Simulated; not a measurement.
# ScO2Cu, PBE: a self-consistent calculation at fixed positions

Program: an electronic-structure code (development build), plane waves with its own PAW datasets. The cell is strained, with displaced atoms. It was generated, and needn't be a real material.

## Input

Lengths are in Å, energies in eV and positions fractional. Keys for the starting density, mixing and convergence are left out.

```yaml
crystal:
  lattice:
    - [1.621421, 2.812695, -0.004422]
    - [-1.628048, 2.816521, 0.002666]
    - [-1.638397, 0.938316, 5.766369]
  atoms:
    - { symbol: Sc, position: [0.530511, 0.9525, 0.517692] }
    - { symbol: O, position: [0.100975, 0.785805, 0.320449] }
    - { symbol: O, position: [0.904275, 0.210837, 0.688419] }
    - { symbol: Cu, position: [0.018708, 0.988799, 0.005219], spin: 1, spin_axis: [1.0, 0.0, 0.0] }
kpoints:
  mp_grid: { grid: [6, 7, 3], shift: [0.5, 0.0, 0.0] }
magnetization:
  noncollinear: true
  spin_orbit: false
  spin_spiral: { q: [0.0, 0.142, 0.081] }
scf:
  occupations: { method: fermi_dirac }
hamiltonian:
  pseudopotentials: { kind: paw }
  xc: pbe
basis:
  ecutwfc: 420
```

## Result

- Free energy: -9900.2798 eV per cell, -2475.0699 eV per atom (its zero depends on the PAW datasets)
- Energy extrapolated to zero smearing: -9900.2798 eV per cell
- Valence electrons: 42
- k-points at the start of the run: 63
- Spin: spinor wavefunctions, with every site's spin moment under 0.01 μB

Electrons near each atom are the smooth valence density's integral over a sphere (radii in Å: Sc 1.40, O 0.95, Cu 1.40). The spheres may overlap, only waves up to 11 Å⁻¹ are summed, and the values aren't ionic charges.

| Atom | Electrons |
|---|---|
| Sc 1 | 9.88 |
| O 2 | 5.73 |
| O 3 | 5.77 |
| Cu 4 | 19.04 |

Long-wave Fourier components of the smooth valence density, as its integral over the cell times exp(-iG·r), in electrons:

| h k l | d, Å | Re | Im |
|---|---|---|---|
| 0 0 1 | 5.763 | 3.93 | 0.53 |
| 0 0 2 | 2.881 | 14.4 | -1.95 |
| 0 1 1 | 2.782 | 15.0 | -0.69 |
| 1 1 0 | 2.778 | 14.6 | -1.34 |
| 1 0 0 | 2.773 | 15.1 | -0.62 |
| 1 0 -1 | 2.677 | 21.0 | -1.61 |
| 1 1 1 | 2.676 | 21.8 | -1.19 |
| 0 1 0 | 2.676 | 21.0 | 2.64 |
| 0 1 2 | 2.364 | 11.3 | 0.76 |
| 1 1 -1 | 2.359 | 11.0 | 0.75 |
| 1 0 1 | 2.352 | 11.1 | -3.12 |
| 1 0 -2 | 2.186 | 0.91 | -1.06 |
| 1 1 2 | 2.182 | 0.76 | -0.41 |
| 0 1 -1 | 2.180 | 1.20 | -0.82 |

This state isn't known to be the ground state.
